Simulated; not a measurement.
# Se4Cu2O10, PBE: a self-consistent calculation at fixed positions

Program: an electronic-structure code (development build), plane waves with its own PAW datasets. The cell is strained, with displaced atoms. It was generated, and needn't be a real material.

## Input

Lengths are in Å, energies in eV and positions fractional. Keys for the starting density, mixing and convergence are left out.

```yaml
crystal:
  lattice:
    - [-0.015901, 4.871989, -0.006232]
    - [6.214185, -2.456217, -0.001651]
    - [2.999532, -0.00027, -7.448796]
  atoms:
    - { symbol: Se, position: [0.215333, 0.279333, 0.16307] }
    - { symbol: Se, position: [0.950184, 0.718351, 0.347604] }
    - { symbol: Se, position: [0.797133, 0.720321, 0.833474] }
    - { symbol: Se, position: [0.068564, 0.277807, 0.672477] }
    - { symbol: Cu, position: [0.497362, 0.008895, 0.488341] }
    - { symbol: Cu, position: [0.509821, 0.019533, 0.996255] }
    - { symbol: O, position: [0.893811, 0.007937, 0.246318] }
    - { symbol: O, position: [0.127483, 0.014509, 0.761159] }
    - { symbol: O, position: [0.391925, 0.256016, 0.333855] }
    - { symbol: O, position: [0.16619, 0.739187, 0.163886] }
    - { symbol: O, position: [0.619028, 0.760746, 0.665855] }
    - { symbol: O, position: [0.832802, 0.229827, 0.850353] }
    - { symbol: O, position: [0.417432, 0.266668, 0.003943] }
    - { symbol: O, position: [0.167344, 0.751534, 0.48657] }
    - { symbol: O, position: [0.586664, 0.748507, 0.994552] }
    - { symbol: O, position: [0.847495, 0.253749, 0.510473] }
kpoints:
  mp_grid: { grid: [4, 3, 3], shift: [0.5, 0.0, 0.5] }
magnetization:
  spin_polarized: false
scf:
  occupations: { method: fermi_dirac }
  lower_state_search: "off"
hamiltonian:
  pseudopotentials: { kind: paw }
  xc: pbe
basis:
  ecutwfc: 420
```

## Result

- Free energy: -40785.7248 eV per cell, -2549.1078 eV per atom (its zero depends on the PAW datasets)
- Energy extrapolated to zero smearing: -40785.6527 eV per cell
- Valence electrons: 162
- k-points at the start of the run: 18
- Spin: not polarised

Electrons near each atom are the smooth valence density's integral over a sphere (radii in Å: Se 1.40, Cu 1.40, O 0.95). The spheres may overlap, only waves up to 11 Å⁻¹ are summed, and the values aren't ionic charges.

| Atom | Electrons |
|---|---|
| Se 1 | 16.99 |
| Se 2 | 16.67 |
| Se 3 | 16.46 |
| Se 4 | 16.51 |
| Cu 5 | 18.97 |
| Cu 6 | 19.32 |
| O 7 | 5.70 |
| O 8 | 5.72 |
| O 9 | 5.85 |
| O 10 | 5.67 |
| O 11 | 5.84 |
| O 12 | 5.84 |
| O 13 | 5.81 |
| O 14 | 5.96 |
| O 15 | 5.68 |
| O 16 | 5.75 |

Long-wave Fourier components of the smooth valence density, as its integral over the cell times exp(-iG·r), in electrons:

| h k l | d, Å | Re | Im |
|---|---|---|---|
| 0 0 1 | 7.447 | 0.87 | -0.17 |
| 0 1 0 | 5.755 | 35.0 | -3.88 |
| 0 1 1 | 5.702 | 0.19 | -2.59 |
| 1 -1 0 | 4.498 | -2.27 | -1.93 |
| 1 0 0 | 4.475 | -0.90 | -1.26 |
| 1 -1 -1 | 4.121 | 32.5 | -1.10 |
| 1 0 1 | 4.114 | -36.2 | 2.95 |
| 0 1 -1 | 3.902 | -0.01 | -3.41 |
| 0 1 2 | 3.852 | -0.76 | 2.81 |
| 0 0 2 | 3.723 | 10.3 | 5.22 |
| 1 -1 1 | 3.626 | -1.00 | 4.25 |
| 1 0 -1 | 3.608 | 3.85 | 0.07 |
| 1 -2 -1 | 3.142 | -21.8 | 0.00 |
| 1 1 1 | 3.123 | 21.6 | 0.10 |

This state isn't known to be the ground state.
